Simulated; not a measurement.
# Ru2SmSi2, r2SCAN: a self-consistent calculation at fixed positions

Program: an electronic-structure code (development build), plane waves with its own PAW datasets. The cell is a known structure type with other elements put in, at an estimated volume. It was generated, and needn't be a real material.

## Input

Lengths are in Å, energies in eV and positions fractional. Keys for the starting density, mixing and convergence are left out.

```yaml
crystal:
  lattice:
    - [0.0, 4.191088, 0.0]
    - [4.191088, 0.0, 0.0]
    - [2.095544, 2.095544, -4.82671]
  atoms:
    - { symbol: Ru, position: [0.75, 0.25, 0.5] }
    - { symbol: Ru, position: [0.25, 0.75, 0.5] }
    - { symbol: Sm, position: [0.0, 0.0, 0.0] }
    - { symbol: Si, position: [0.371, 0.371, 0.258] }
    - { symbol: Si, position: [0.629, 0.629, 0.742] }
kpoints:
  mp_grid: { grid: [5, 5, 4], shift: [0.5, 0.5, 0.5] }
magnetization:
  spin_polarized: false
scf:
  occupations: { method: fermi_dirac }
  lower_state_search: "off"
hamiltonian:
  pseudopotentials: { kind: paw }
  xc: r2scan
basis:
  ecutwfc: 500
```

## Result

- Free energy: -21317.2402 eV per cell, -4263.4480 eV per atom (its zero depends on the PAW datasets)
- Energy extrapolated to zero smearing: -21317.1454 eV per cell
- Valence electrons: 56
- k-points at the start of the run: 30
- Spin: not polarised

Electrons near each atom are the smooth valence density's integral over a sphere (radii in Å: Ru 1.40, Sm 1.40, Si 1.40). The spheres may overlap, only waves up to 11 Å⁻¹ are summed, and the values aren't ionic charges.

| Atom | Electrons |
|---|---|
| Ru 1 | 15.44 |
| Ru 2 | 15.44 |
| Sm 3 | 13.68 |
| Si 4 | 3.92 |
| Si 5 | 3.92 |

Long-wave Fourier components of the smooth valence density, as its integral over the cell times exp(-iG·r), in electrons:

| h k l | d, Å | Re | Im |
|---|---|---|---|
| 0 0 1 | 4.827 | -14.3 | 0.00 |
| 0 1 0 | 3.844 | 8.07 | 0.00 |
| 0 1 1 | 3.844 | 8.07 | 0.00 |
| 1 0 0 | 3.844 | 8.07 | 0.00 |
| 1 0 1 | 3.844 | 8.07 | 0.00 |
| 1 1 1 | 2.963 | -8.53 | 0.00 |
| 1 -1 0 | 2.963 | -8.53 | 0.00 |
| 0 1 2 | 2.552 | 8.18 | 0.00 |
| 0 1 -1 | 2.552 | 8.18 | 0.00 |
| 1 0 2 | 2.552 | 8.18 | 0.00 |
| 1 0 -1 | 2.552 | 8.18 | 0.00 |
| 1 1 0 | 2.526 | 23.2 | 0.00 |
| 1 1 2 | 2.526 | 23.2 | 0.00 |
| 1 -1 1 | 2.526 | 23.2 | 0.00 |

A later search on this cell and these settings reached a state 6.0 meV per atom lower, so the state above isn't the ground state.
